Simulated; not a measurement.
# O, r2SCAN: a self-consistent calculation at fixed positions

Program: an electronic-structure code (development build), plane waves with its own PAW datasets. The system is an isolated atom, molecule or cluster in a periodic box.

## Input

Lengths are in Å, energies in eV and positions fractional. Keys for the starting density, mixing and convergence are left out.

```yaml
crystal:
  lattice:
    - [11.50769, 0.0, 0.0]
    - [0.0, 9.807834, 0.0]
    - [0.0, 0.0, 10.311835]
  atoms:
    - { symbol: O, position: [0.304592, 0.591858, 0.915094] }
kpoints:
  mp_grid: { grid: [1, 1, 1], shift: [0.0, 0.0, 0.0] }
magnetization:
  spin_polarized: false
scf:
  occupations: { method: fermi_dirac, width: 0.0252 }
  lower_state_search: "off"
hamiltonian:
  pseudopotentials: { kind: paw }
  xc: r2scan
basis:
  ecutwfc: 500
```

## Result

- Free energy: -560.3585 eV per cell, -560.3585 eV per atom (its zero depends on the PAW datasets)
- Energy extrapolated to zero smearing: -560.3104 eV per cell
- Valence electrons: 6
- k-points at the start of the run: 1
- Spin: not polarised

Electrons near each atom are the smooth valence density's integral over a sphere (radii in Å: O 0.95). The spheres may overlap, only waves up to 11 Å⁻¹ are summed, and the values aren't ionic charges.

| Atom | Electrons |
|---|---|
| O 1 | 5.02 |

Long-wave Fourier components of the smooth valence density, as its integral over the cell times exp(-iG·r), in electrons:

| h k l | d, Å | Re | Im |
|---|---|---|---|
| 1 0 0 | 11.508 | -1.96 | -5.50 |
| 0 0 1 | 10.312 | 5.00 | 2.95 |
| 0 1 0 | 9.808 | -4.85 | 3.16 |
| 1 0 1 | 7.680 | 1.07 | -5.55 |
| 1 0 -1 | 7.680 | -4.34 | -3.62 |
| 1 1 0 | 7.465 | 4.48 | 3.41 |
| 1 -1 0 | 7.465 | -1.31 | 5.48 |
| 0 1 1 | 7.107 | -5.59 | 0.24 |
| 0 1 -1 | 7.107 | -2.49 | 5.02 |
| 1 1 1 | 6.047 | 2.06 | 5.05 |
| 1 1 -1 | 6.047 | 5.42 | 0.64 |
| 1 -1 1 | 6.047 | -3.79 | 3.93 |
| 1 -1 -1 | 6.047 | 1.61 | 5.21 |
| 2 0 0 | 5.754 | -4.18 | 3.42 |

This state isn't known to be the ground state.
